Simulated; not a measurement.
# Nd4Fe2InPb4, PBE: a self-consistent calculation at fixed positions

Program: an electronic-structure code (development build), plane waves with its own PAW datasets. The cell is a known structure type with other elements put in, then strained and with its atoms displaced. It was generated, and needn't be a real material.

## Input

Lengths are in Å, energies in eV and positions fractional. Keys for the starting density, mixing and convergence are left out.

```yaml
crystal:
  lattice:
    - [-0.003493, 4.74434, 0.081722]
    - [8.925075, -2.378627, -0.13128]
    - [2.444542, -0.132223, -7.46206]
  atoms:
    - { symbol: Nd, position: [0.340838, 0.689649, 0.938421], spin: 3.0 }
    - { symbol: Nd, position: [0.653269, 0.307139, 0.064133], spin: -3.0 }
    - { symbol: Nd, position: [0.58987, 0.175399, 0.614033], spin: 3.0 }
    - { symbol: Nd, position: [0.410652, 0.823798, 0.382037], spin: -3.0 }
    - { symbol: Fe, position: [0.205762, 0.434106, 0.372725], spin: -4.0 }
    - { symbol: Fe, position: [0.77296, 0.560854, 0.628462], spin: 4.0 }
    - { symbol: In, position: [0.99994, 0.994863, 0.003316] }
    - { symbol: Pb, position: [0.054763, 0.127809, 0.34979] }
    - { symbol: Pb, position: [0.928916, 0.870747, 0.646583] }
    - { symbol: Pb, position: [0.207829, 0.418184, 0.72634] }
    - { symbol: Pb, position: [0.791427, 0.58095, 0.273125] }
kpoints:
  mp_grid: { grid: [4, 2, 3], shift: [0.5, 0.0, 0.5] }
magnetization:
  spin_polarized: true
scf:
  occupations: { method: fermi_dirac }
hamiltonian:
  pseudopotentials: { kind: paw }
  xc: pbe
basis:
  ecutwfc: 420
```

## Result

- Free energy: -91510.6337 eV per cell, -8319.1485 eV per atom (its zero depends on the PAW datasets)
- Energy extrapolated to zero smearing: -91510.2227 eV per cell
- Valence electrons: 157
- k-points at the start of the run: 12
- Spin: collinear
- Total spin moment of the cell: about 0.0 μB

Electrons near each atom are the smooth valence density's integral over a sphere (radii in Å: Nd 1.40, Fe 1.40, In 1.40, Pb 1.40). The spheres may overlap, only waves up to 11 Å⁻¹ are summed, and the values aren't ionic charges. The spin moments are the program's own, from other spheres that don't overlap.

| Atom | Electrons | Spin moment, μB |
|---|---|---|
| Nd 1 | 11.50 | 3.47 |
| Nd 2 | 11.51 | -3.46 |
| Nd 3 | 11.51 | 3.46 |
| Nd 4 | 11.52 | -3.45 |
| Fe 5 | 15.32 | -2.60 |
| Fe 6 | 15.31 | 2.62 |
| In 7 | 11.34 | 0.00 |
| Pb 8 | 12.27 | 0.01 |
| Pb 9 | 12.26 | -0.01 |
| Pb 10 | 12.22 | 0.00 |
| Pb 11 | 12.22 | 0.00 |

Long-wave Fourier components of the smooth valence density, as its integral over the cell times exp(-iG·r), in electrons:

| h k l | d, Å | Re | Im |
|---|---|---|---|
| 0 1 0 | 8.451 | -18.6 | -0.10 |
| 0 0 1 | 7.434 | -23.4 | -0.74 |
| 0 1 1 | 6.761 | 2.77 | 0.00 |
| 0 1 -1 | 4.861 | 13.6 | 1.21 |
| 1 0 0 | 4.577 | 13.2 | 1.22 |
| 1 -1 0 | 4.554 | 11.6 | 0.81 |
| 0 2 1 | 4.317 | -13.4 | 0.22 |
| 0 2 0 | 4.226 | 13.3 | 0.93 |
| 1 -1 -1 | 4.109 | -9.99 | -2.11 |
| 1 0 1 | 3.994 | -10.2 | -2.54 |
| 0 1 2 | 3.894 | 12.4 | 0.04 |
| 1 0 -1 | 3.808 | 3.03 | 0.40 |
| 0 0 2 | 3.717 | -1.31 | -0.69 |
| 1 -1 1 | 3.691 | 3.66 | 0.10 |

This state isn't known to be the ground state. An open f shell has many self-consistent states, and a run often ends in a higher one.
